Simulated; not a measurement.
# AgNMn3, r2SCAN: a self-consistent calculation at fixed positions

Program: an electronic-structure code (development build), plane waves with its own PAW datasets. The cell matches entry 1509463 of the Crystallography Open Database, at 0.966 times its volume per atom.

## Input

Lengths are in Å, energies in eV and positions fractional. Keys for the starting density, mixing and convergence are left out.

```yaml
crystal:
  lattice:
    - [3.97339274, 0.0, 0.0]
    - [0.0, 3.97339274, 0.0]
    - [0.0, 0.0, 3.97339274]
  atoms:
    - { symbol: Ag, position: [0.0, 0.0, 0.0], spin: 0.0 }
    - { symbol: "N", position: [0.5, 0.5, 0.5], spin: 0.0 }
    - { symbol: Mn, position: [0.0, 0.5, 0.5], spin: 4.5 }
    - { symbol: Mn, position: [0.5, 0.0, 0.5], spin: 4.5 }
    - { symbol: Mn, position: [0.5, 0.5, 0.0], spin: 4.5 }
kpoints:
  mp_grid: { grid: [5, 5, 5], shift: [0.5, 0.5, 0.5] }
magnetization:
  spin_polarized: true
scf:
  occupations: { method: methfessel_paxton, width: 0.0854 }
hamiltonian:
  pseudopotentials: { kind: paw }
  xc: r2scan
basis:
  ecutwfc: 500
```

## Result

- Free energy: -19702.3339 eV per cell, -3940.4668 eV per atom (its zero depends on the PAW datasets)
- Energy extrapolated to zero smearing: -19702.3341 eV per cell
- Valence electrons: 69
- k-points at the start of the run: 10
- Spin: collinear
- Total spin moment of the cell: about 10.9 μB

Electrons near each atom are the smooth valence density's integral over a sphere (radii in Å: Ag 1.40, N 1.02, Mn 1.40). The spheres may overlap, only waves up to 11 Å⁻¹ are summed, and the values aren't ionic charges. The spin moments are the program's own, from other spheres that don't overlap.

| Atom | Electrons | Spin moment, μB |
|---|---|---|
| Ag 1 | 18.32 | 0.04 |
| N 2 | 5.18 | -0.05 |
| Mn 3 | 14.69 | 3.25 |
| Mn 4 | 14.69 | 3.25 |
| Mn 5 | 14.69 | 3.25 |

Long-wave Fourier components of the smooth valence density, as its integral over the cell times exp(-iG·r), in electrons:

| h k l | d, Å | Re | Im |
|---|---|---|---|
| 0 0 1 | 3.973 | -0.99 | 0.00 |
| 0 1 0 | 3.973 | -0.99 | 0.00 |
| 1 0 0 | 3.973 | -0.99 | 0.00 |
| 0 1 1 | 2.810 | 5.24 | 0.00 |
| 0 1 -1 | 2.810 | 5.24 | 0.00 |
| 1 0 1 | 2.810 | 5.24 | 0.00 |
| 1 0 -1 | 2.810 | 5.24 | 0.00 |
| 1 1 0 | 2.810 | 5.24 | 0.00 |
| 1 -1 0 | 2.810 | 5.24 | 0.00 |
| 1 1 1 | 2.294 | 32.8 | 0.00 |
| 1 1 -1 | 2.294 | 32.8 | 0.00 |
| 1 -1 1 | 2.294 | 32.8 | 0.00 |
| 1 -1 -1 | 2.294 | 32.8 | 0.00 |
| 0 0 2 | 1.987 | 32.7 | 0.00 |

This state isn't known to be the ground state.
